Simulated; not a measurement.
# Mn2F4, PBE +U: a self-consistent calculation at fixed positions

Program: an electronic-structure code (development build), plane waves with its own PAW datasets. The cell is a known structure type with other elements put in, at an estimated volume. It was generated, and needn't be a real material.

## Input

Lengths are in Å, energies in eV and positions fractional. Keys for the starting density, mixing and convergence are left out.

```yaml
crystal:
  lattice:
    - [4.95188324, 0.0, 0.0]
    - [0.0, 4.95188324, 0.0]
    - [0.0, 0.0, 3.25512875]
  atoms:
    - { symbol: Mn, position: [0.0, 0.0, 0.0], spin: 5.0 }
    - { symbol: Mn, position: [0.5, 0.5, 0.5], spin: 5.0 }
    - { symbol: F, position: [0.304, 0.304, 0.0] }
    - { symbol: F, position: [0.696, 0.696, 0.0] }
    - { symbol: F, position: [0.804, 0.196, 0.5] }
    - { symbol: F, position: [0.196, 0.804, 0.5] }
kpoints:
  mp_grid: { grid: [4, 4, 6], shift: [0.0, 0.0, 0.5] }
magnetization:
  spin_polarized: true
scf:
  occupations: { method: fermi_dirac }
  lower_state_search: full
hamiltonian:
  pseudopotentials: { kind: paw }
  xc: pbe
  hubbard:
    projectors: all-electron-ortho-atomic
    sites: [{ species: Mn, l: d, u_eff: 6.96 }]
basis:
  ecutwfc: 420
```

## Result

- Free energy: -11032.5618 eV per cell, -1838.7603 eV per atom (its zero depends on the PAW datasets)
- Energy extrapolated to zero smearing: -11032.5618 eV per cell
- Valence electrons: 58
- k-points at the start of the run: 48 (the crystal's symmetry wasn't imposed)
- Spin: collinear
- Total spin moment of the cell: about 0.0 μB

Electrons near each atom are the smooth valence density's integral over a sphere (radii in Å: Mn 1.40, F 0.96). The spheres may overlap, only waves up to 11 Å⁻¹ are summed, and the values aren't ionic charges. The spin moments are the program's own, from other spheres that don't overlap.

| Atom | Electrons | Spin moment, μB |
|---|---|---|
| Mn 1 | 14.03 | -4.28 |
| Mn 2 | 14.03 | 4.28 |
| F 3 | 6.75 | 0.02 |
| F 4 | 6.75 | 0.02 |
| F 5 | 6.75 | -0.02 |
| F 6 | 6.75 | -0.02 |

Long-wave Fourier components of the smooth valence density, as its integral over the cell times exp(-iG·r), in electrons:

| h k l | d, Å | Re | Im |
|---|---|---|---|
| 1 1 0 | 3.502 | 24.8 | 0.00 |
| 1 -1 0 | 3.502 | 24.8 | 0.00 |
| 0 1 1 | 2.720 | 12.5 | 0.00 |
| 0 1 -1 | 2.720 | 12.5 | 0.00 |
| 1 0 1 | 2.720 | 12.5 | 0.00 |
| 1 0 -1 | 2.720 | 12.5 | 0.00 |
| 0 2 0 | 2.476 | 3.14 | 0.00 |
| 2 0 0 | 2.476 | 3.14 | 0.00 |
| 1 1 1 | 2.384 | -16.9 | 0.00 |
| 1 1 -1 | 2.384 | -16.9 | 0.00 |
| 1 -1 1 | 2.384 | 16.9 | 0.00 |
| 1 -1 -1 | 2.384 | 16.9 | 0.00 |
| 1 2 0 | 2.215 | 10.5 | 0.00 |
| 1 -2 0 | 2.215 | -10.5 | 0.00 |

This state isn't known to be the ground state.
